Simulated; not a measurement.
# NiBr2, a composed functional: a self-consistent calculation at fixed positions

Program: an electronic-structure code (development build), plane waves with its own PAW datasets. The cell is strained, with displaced atoms. It was generated, and needn't be a real material.

## Input

Lengths are in Å, energies in eV and positions fractional. Keys for the starting density, mixing and convergence are left out.

```yaml
crystal:
  lattice:
    - [3.75981, 0.006896, 0.065591]
    - [-1.873932, 3.288169, -0.0704]
    - [-1.77021, 1.022458, 6.110854]
  atoms:
    - { symbol: Ni, position: [0.008384, 0.98695, 0.018676] }
    - { symbol: Br, position: [0.254862, 0.734791, 0.776654] }
    - { symbol: Br, position: [0.729783, 0.214474, 0.242076] }
kpoints:
  mp_grid: { grid: [6, 6, 3], shift: [0.5, 0.0, 0.0] }
magnetization:
  spin_polarized: false
scf:
  occupations: { method: fermi_dirac }
  lower_state_search: "off"
hamiltonian:
  pseudopotentials: { kind: paw }
  xc:
    exchange: { pbe: { weight: 1.0, kappa: 0.585, mu: 0.2126 } }
    correlation: pbe
basis:
  ecutwfc: 420
```

## Result

- Free energy: -11384.9976 eV per cell, -3794.9992 eV per atom (its zero depends on the PAW datasets)
- Energy extrapolated to zero smearing: -11384.8949 eV per cell
- Valence electrons: 32
- k-points at the start of the run: 54
- Spin: not polarised

Electrons near each atom are the smooth valence density's integral over a sphere (radii in Å: Ni 1.38, Br 1.40). The spheres may overlap, only waves up to 11 Å⁻¹ are summed, and the values aren't ionic charges.

| Atom | Electrons |
|---|---|
| Ni 1 | 17.24 |
| Br 2 | 6.01 |
| Br 3 | 6.04 |

Long-wave Fourier components of the smooth valence density, as the integral over the cell of the density times exp(-iG·r), in electrons:

| h k l | d, Å | Re | Im |
|---|---|---|---|
| 0 0 1 | 6.152 | 17.7 | -2.00 |
| 0 1 0 | 3.253 | 14.4 | 1.22 |
| 1 0 0 | 3.230 | 13.5 | -0.76 |
| 1 -1 -1 | 3.185 | 13.3 | -0.21 |
| 1 -1 0 | 3.113 | 7.65 | -1.18 |
| 0 1 1 | 3.077 | 7.91 | -1.08 |
| 0 0 2 | 3.076 | 7.66 | -2.52 |
| 1 0 -1 | 3.064 | 7.81 | 0.25 |
| 0 1 -1 | 2.709 | 17.0 | 3.52 |
| 1 0 1 | 2.692 | 17.0 | -2.23 |
| 1 -1 -2 | 2.610 | 16.6 | 1.30 |
| 1 -1 1 | 2.495 | 11.4 | -2.98 |
| 0 1 2 | 2.429 | 10.9 | -1.89 |
| 1 0 -2 | 2.425 | 11.4 | 2.10 |

This state isn't known to be the ground state. Spin polarisation was switched off, and a magnetic state may lie much lower.
